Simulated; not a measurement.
# SnMnF6, PBE +U: a self-consistent calculation at fixed positions

Program: an electronic-structure code (development build), plane waves with its own PAW datasets. The cell is strained, with displaced atoms. It was generated, and needn't be a real material.

## Input

Lengths are in Å, energies in eV and positions fractional. Keys for the starting density, mixing and convergence are left out.

```yaml
crystal:
  lattice:
    - [2.676042, 4.690172, -0.047074]
    - [-2.538742, 4.610902, 0.011178]
    - [-0.096502, -3.118409, 4.568208]
  atoms:
    - { symbol: Sn, position: [0.060369, 0.017254, 0.011577] }
    - { symbol: Mn, position: [0.499038, 0.520899, 0.520052] }
    - { symbol: F, position: [0.471137, 0.769483, 0.293718] }
    - { symbol: F, position: [0.077665, 0.422976, 0.292442] }
    - { symbol: F, position: [0.858028, 0.979827, 0.245385] }
    - { symbol: F, position: [0.573298, 0.205004, 0.792581] }
    - { symbol: F, position: [0.969005, 0.525764, 0.717928] }
    - { symbol: F, position: [0.203306, 0.027487, 0.740108] }
kpoints:
  mp_grid: { grid: [4, 4, 4], shift: [0.0, 0.5, 0.0] }
magnetization:
  spin_polarized: true
scf:
  occupations: { method: fermi_dirac, width: 0.016 }
hamiltonian:
  pseudopotentials: { kind: paw }
  xc: pbe
  hubbard:
    projectors: all-electron-ortho-atomic
    sites: [{ species: Mn, l: d, u: 5.63, j: 0.73 }]
basis:
  ecutwfc: 420
```

## Result

- Free energy: -14772.3589 eV per cell, -1846.5449 eV per atom (its zero depends on the PAW datasets)
- Energy extrapolated to zero smearing: -14772.3589 eV per cell
- Valence electrons: 71
- k-points at the start of the run: 32
- Spin: collinear
- Total spin moment of the cell: about 5.0 μB

Electrons near each atom are the smooth valence density's integral over a sphere (radii in Å: Sn 1.40, Mn 1.40, F 0.96). The spheres may overlap, only waves up to 11 Å⁻¹ are summed, and the values aren't ionic charges. The spin moments are the program's own, from other spheres that don't overlap.

| Atom | Electrons | Spin moment, μB |
|---|---|---|
| Sn 1 | 12.22 | 0.00 |
| Mn 2 | 13.59 | 4.27 |
| F 3 | 6.68 | 0.02 |
| F 4 | 6.72 | 0.01 |
| F 5 | 6.64 | 0.01 |
| F 6 | 6.63 | 0.01 |
| F 7 | 6.63 | 0.01 |
| F 8 | 6.65 | 0.01 |

Eigenvalues of the Hubbard occupation matrices (spin up; spin down):

- Mn 2 3d: 0.99 0.99 1.00 1.00 1.00; 0.01 0.01 0.02 0.04 0.06

Long-wave Fourier components of the smooth valence density, as its integral over the cell times exp(-iG·r), in electrons:

| h k l | d, Å | Re | Im |
|---|---|---|---|
| 0 0 1 | 4.555 | -4.97 | 0.86 |
| 1 1 -1 | 4.411 | 0.63 | 1.90 |
| 1 0 0 | 4.334 | 3.09 | -4.86 |
| 0 1 0 | 4.285 | 1.29 | -1.47 |
| 1 0 -1 | 3.861 | 15.0 | 1.61 |
| 1 1 0 | 3.831 | 12.8 | -6.87 |
| 0 1 -1 | 3.726 | 13.7 | -3.03 |
| 1 1 -2 | 2.763 | 21.9 | -0.18 |
| 0 1 1 | 2.739 | 27.2 | -5.86 |
| 1 0 1 | 2.714 | 16.7 | -3.41 |
| 2 1 -1 | 2.700 | -2.55 | -2.43 |
| 1 2 -1 | 2.630 | 1.68 | -2.94 |
| 1 -1 0 | 2.606 | 9.64 | 1.88 |
| 1 0 -2 | 2.375 | -7.38 | 1.58 |

This state isn't known to be the ground state.
